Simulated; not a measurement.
# P2Eu2Pd2, r2SCAN: a self-consistent calculation at fixed positions

Program: an electronic-structure code (development build), plane waves with its own PAW datasets. The cell is a known structure type with other elements put in, at an estimated volume. It was generated, and needn't be a real material.

## Input

Lengths are in Å, energies in eV and positions fractional. Keys for the starting density, mixing and convergence are left out.

```yaml
crystal:
  lattice:
    - [4.213716, 0.0, 0.0]
    - [-2.106858, 3.649187, 0.0]
    - [0.0, 0.0, 8.067902]
  atoms:
    - { symbol: P, position: [0.3333, 0.6667, 0.25] }
    - { symbol: P, position: [0.6666, 0.3333, 0.75] }
    - { symbol: Eu, position: [0.0, 0.0, 0.0] }
    - { symbol: Eu, position: [0.0, 0.0, 0.5] }
    - { symbol: Pd, position: [0.3333, 0.6667, 0.75] }
    - { symbol: Pd, position: [0.6666, 0.3333, 0.25] }
kpoints:
  mp_grid: { grid: [5, 5, 3], shift: [0.0, 0.0, 0.5] }
magnetization:
  spin_polarized: false
scf:
  occupations: { method: fermi_dirac }
  lower_state_search: standard
hamiltonian:
  pseudopotentials: { kind: paw }
  xc: r2scan
total_charge: 1
basis:
  ecutwfc: 500
```

## Result

- Free energy: -33056.7580 eV per cell, -5509.4597 eV per atom (its zero depends on the PAW datasets)
- Energy extrapolated to zero smearing: -33056.6974 eV per cell
- Valence electrons: 79
- k-points at the start of the run: 18
- Spin: not polarised

Electrons near each atom are the smooth valence density's integral over a sphere (radii in Å: P 1.39, Eu 1.40, Pd 1.40). The spheres may overlap, only waves up to 11 Å⁻¹ are summed, and the values aren't ionic charges.

| Atom | Electrons |
|---|---|
| P 1 | 4.61 |
| P 2 | 4.61 |
| Eu 3 | 14.51 |
| Eu 4 | 14.51 |
| Pd 5 | 17.43 |
| Pd 6 | 17.43 |

Long-wave Fourier components of the smooth valence density, as its integral over the cell times exp(-iG·r), in electrons:

| h k l | d, Å | Re | Im |
|---|---|---|---|
| 0 0 2 | 4.034 | -10.0 | 0.00 |
| 0 1 0 | 3.649 | 6.37 | 0.00 |
| 1 0 0 | 3.649 | 6.36 | -0.01 |
| 1 -1 0 | 3.649 | 6.36 | -0.01 |
| 0 1 1 | 3.325 | -18.0 | 0.00 |
| 0 1 -1 | 3.325 | 18.0 | 0.00 |
| 1 0 1 | 3.325 | 18.0 | 0.01 |
| 1 0 -1 | 3.325 | -18.0 | -0.01 |
| 1 -1 1 | 3.325 | -18.0 | -0.01 |
| 1 -1 -1 | 3.325 | 18.0 | 0.01 |
| 0 1 2 | 2.706 | 29.3 | 0.00 |
| 0 1 -2 | 2.706 | 29.3 | 0.00 |
| 1 0 2 | 2.706 | 29.3 | 0.00 |
| 1 0 -2 | 2.706 | 29.3 | 0.00 |

This state isn't known to be the ground state.
